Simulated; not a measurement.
# CeO3V, r2SCAN: a self-consistent calculation at fixed positions

Program: an electronic-structure code (development build), plane waves with its own PAW datasets. The cell is a slab in vacuum. It was generated, and needn't be a real material.

## Input

Lengths are in Å, energies in eV and positions fractional. Keys for the starting density, mixing and convergence are left out.

```yaml
crystal:
  lattice:
    - [4.02558, 0.0, 0.0]
    - [-0.10143, 3.907953, 0.0]
    - [0.0, 0.0, 18.99323774]
  atoms:
    - { symbol: Ce, position: [0.013364, 0.99897, 0.4475277], spin: 1.0 }
    - { symbol: O, position: [0.502167, 0.493617, 0.44985589] }
    - { symbol: O, position: [0.026614, 0.459105, 0.54918834] }
    - { symbol: O, position: [0.527527, 0.97069, 0.55182775] }
    - { symbol: V, position: [0.519204, 0.482001, 0.5524723], spin: 2.0 }
kpoints:
  mp_grid: { grid: [5, 5, 1], shift: [0.0, 0.5, 0.0] }
magnetization:
  spin_polarized: true
scf:
  occupations: { method: fermi_dirac }
hamiltonian:
  pseudopotentials: { kind: paw }
  xc: r2scan
efield:
  axis: 3
  dipole_correction: true
basis:
  ecutwfc: 500
```

## Result

- Free energy: -11217.0163 eV per cell, -2243.4033 eV per atom (its zero depends on the PAW datasets)
- Energy extrapolated to zero smearing: -11216.9558 eV per cell
- Valence electrons: 43
- k-points at the start of the run: 13
- Spin: collinear
- Total spin moment of the cell: about 3.0 μB

Electrons near each atom are the smooth valence density's integral over a sphere (radii in Å: Ce 1.40, O 0.95, V 1.40). The spheres may overlap, only waves up to 11 Å⁻¹ are summed, and the values aren't ionic charges. The spin moments are the program's own, from other spheres that don't overlap.

| Atom | Electrons | Spin moment, μB |
|---|---|---|
| Ce 1 | 9.16 | 1.18 |
| O 2 | 5.63 | -0.02 |
| O 3 | 5.66 | -0.06 |
| O 4 | 5.68 | -0.10 |
| V 5 | 12.69 | 1.25 |

Long-wave Fourier components of the smooth valence density, as the integral over the cell of the density times exp(-iG·r), in electrons:

| h k l | d, Å | Re | Im |
|---|---|---|---|
| 0 0 1 | 18.993 | -40.2 | 2.30 |
| 0 0 2 | 9.497 | 32.4 | -4.58 |
| 0 0 3 | 6.331 | -21.5 | 6.53 |
| 0 0 4 | 4.748 | 9.61 | -7.77 |
| 1 0 0 | 4.024 | -8.15 | 0.68 |
| 1 0 1 | 3.937 | 7.18 | -4.14 |
| 1 0 -1 | 3.937 | 8.25 | 2.85 |
| 0 1 0 | 3.908 | -8.11 | -1.60 |
| 0 1 1 | 3.828 | 8.11 | -1.73 |
| 0 1 -1 | 3.828 | 7.35 | 4.75 |
| 0 0 5 | 3.799 | 1.38 | 8.11 |
| 1 0 2 | 3.705 | -5.47 | 6.86 |
| 1 0 -2 | 3.705 | -7.43 | -5.78 |
| 0 1 2 | 3.614 | -7.32 | 4.63 |

This state isn't known to be the ground state. An open f shell has many self-consistent states, and a run often ends in a higher one.
